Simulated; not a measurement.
# Sn2Ho2Au2, r2SCAN: a self-consistent calculation at fixed positions

Program: an electronic-structure code (development build), plane waves with its own PAW datasets. The cell is a slab in vacuum. It was generated, and needn't be a real material.

## Input

Lengths are in Å, energies in eV and positions fractional. Keys for the starting density, mixing and convergence are left out.

```yaml
crystal:
  lattice:
    - [6.659409, 0.0, 0.0]
    - [0.006361, -4.818599, 0.0]
    - [0.0, 0.0, 14.904231]
  atoms:
    - { symbol: Sn, position: [0.247731, 0.264538, 0.064289] }
    - { symbol: Sn, position: [0.773174, 0.763099, 0.245581] }
    - { symbol: Ho, position: [0.779599, 0.24606, 0.067867], spin: 4.0 }
    - { symbol: Ho, position: [0.24206, 0.729733, 0.220276], spin: -4.0 }
    - { symbol: Au, position: [0.470483, 0.738196, 0.079929] }
    - { symbol: Au, position: [0.003132, 0.260704, 0.21693] }
kpoints:
  mp_grid: { grid: [3, 4, 1], shift: [0.0, 0.5, 0.0] }
magnetization:
  spin_polarized: true
scf:
  occupations: { method: fermi_dirac, width: 0.0742 }
hamiltonian:
  pseudopotentials: { kind: paw }
  xc: r2scan
basis:
  ecutwfc: 500
```

## Result

- Free energy: -61068.8344 eV per cell, -10178.1391 eV per atom (its zero depends on the PAW datasets)
- Energy extrapolated to zero smearing: -61068.7547 eV per cell
- Valence electrons: 108
- k-points at the start of the run: 6
- Spin: collinear
- Total spin moment of the cell: about -0.1 μB

Electrons near each atom are the smooth valence density's integral over a sphere (radii in Å: Sn 1.40, Ho 1.40, Au 1.40). The spheres may overlap, only waves up to 11 Å⁻¹ are summed, and the values aren't ionic charges. The spin moments are the program's own, from other spheres that don't overlap.

| Atom | Electrons | Spin moment, μB |
|---|---|---|
| Sn 1 | 12.28 | 0.00 |
| Sn 2 | 12.17 | 0.00 |
| Ho 3 | 18.79 | 3.55 |
| Ho 4 | 18.89 | -3.68 |
| Au 5 | 17.95 | 0.00 |
| Au 6 | 18.02 | 0.00 |

Long-wave Fourier components of the smooth valence density, as its integral over the cell times exp(-iG·r), in electrons:

| h k l | d, Å | Re | Im |
|---|---|---|---|
| 0 0 1 | 14.904 | 55.5 | -74.8 |
| 0 0 2 | 7.452 | -15.8 | -53.2 |
| 1 0 0 | 6.659 | 6.65 | -3.96 |
| 1 0 1 | 6.080 | -12.5 | -13.5 |
| 1 0 -1 | 6.080 | -2.62 | 11.7 |
| 0 0 3 | 4.968 | -9.70 | -4.33 |
| 1 0 2 | 4.966 | -26.6 | 10.6 |
| 1 0 -2 | 4.966 | -19.4 | 3.04 |
| 0 1 0 | 4.819 | -4.05 | -0.14 |
| 0 1 1 | 4.585 | 6.13 | -8.43 |
| 0 1 -1 | 4.585 | -10.4 | -14.4 |
| 0 1 2 | 4.046 | -5.59 | -18.8 |
| 0 1 -2 | 4.046 | 7.56 | -23.6 |
| 1 0 3 | 3.982 | -2.17 | 33.4 |

This state isn't known to be the ground state. An open f shell has many self-consistent states, and a run often ends in a higher one.
